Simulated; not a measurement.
# ThCl6Cs2, r2SCAN: a self-consistent calculation at fixed positions

Program: an electronic-structure code (development build), plane waves with its own PAW datasets. The cell is strained, with displaced atoms. It was generated, and needn't be a real material.

## Input

Lengths are in Å, energies in eV and positions fractional. Keys for the starting density, mixing and convergence are left out.

```yaml
crystal:
  lattice:
    - [7.567787, 0.140399, -0.165835]
    - [-3.662305, 7.041423, 0.055465]
    - [-0.131509, -0.025138, 6.198688]
  atoms:
    - { symbol: Th, position: [0.953521, 0.97734, 0.979121] }
    - { symbol: Cl, position: [0.208147, 0.851175, 0.222707] }
    - { symbol: Cl, position: [0.196234, 0.341741, 0.231252] }
    - { symbol: Cl, position: [0.679003, 0.816667, 0.281729] }
    - { symbol: Cl, position: [0.867379, 0.181688, 0.772524] }
    - { symbol: Cl, position: [0.34835, 0.163396, 0.767552] }
    - { symbol: Cl, position: [0.805659, 0.640344, 0.76347] }
    - { symbol: Cs, position: [0.341162, 0.627863, 0.744678] }
    - { symbol: Cs, position: [0.653826, 0.310879, 0.209011] }
kpoints:
  mp_grid: { grid: [3, 3, 3], shift: [0.5, 0.0, 0.5] }
magnetization:
  spin_polarized: false
scf:
  occupations: { method: fermi_dirac }
  lower_state_search: "off"
hamiltonian:
  pseudopotentials: { kind: paw }
  xc: r2scan
basis:
  ecutwfc: 500
```

## Result

- Free energy: -31138.1820 eV per cell, -3459.7980 eV per atom (its zero depends on the PAW datasets)
- Energy extrapolated to zero smearing: -31138.1820 eV per cell
- Valence electrons: 72
- k-points at the start of the run: 14
- Spin: not polarised

Electrons near each atom are the smooth valence density's integral over a sphere (radii in Å: Th 1.40, Cl 1.28, Cs 1.40). The spheres may overlap, only waves up to 11 Å⁻¹ are summed, and the values aren't ionic charges.

| Atom | Electrons |
|---|---|
| Th 1 | 8.50 |
| Cl 2 | 6.20 |
| Cl 3 | 6.19 |
| Cl 4 | 6.22 |
| Cl 5 | 6.39 |
| Cl 6 | 6.19 |
| Cl 7 | 6.23 |
| Cs 8 | 6.67 |
| Cs 9 | 6.67 |

Long-wave Fourier components of the smooth valence density, as its integral over the cell times exp(-iG·r), in electrons:

| h k l | d, Å | Re | Im |
|---|---|---|---|
| 0 1 0 | 7.108 | 6.33 | -0.88 |
| 1 0 0 | 6.774 | 4.61 | 1.25 |
| 1 -1 0 | 6.578 | 10.6 | 1.53 |
| 0 0 1 | 6.194 | 12.6 | 1.26 |
| 0 1 -1 | 4.686 | 5.56 | -0.35 |
| 1 0 -1 | 4.669 | 8.46 | -0.87 |
| 0 1 1 | 4.654 | 7.40 | -3.73 |
| 1 -1 -1 | 4.589 | 6.20 | -3.53 |
| 1 0 1 | 4.479 | 5.44 | 3.42 |
| 1 -1 1 | 4.435 | 4.24 | 0.43 |
| 1 1 0 | 4.080 | 4.66 | 1.05 |
| 1 -2 0 | 3.953 | 4.46 | -3.77 |
| 2 -1 0 | 3.780 | 4.79 | 5.96 |
| 0 2 0 | 3.554 | -9.88 | 0.11 |

This state isn't known to be the ground state.
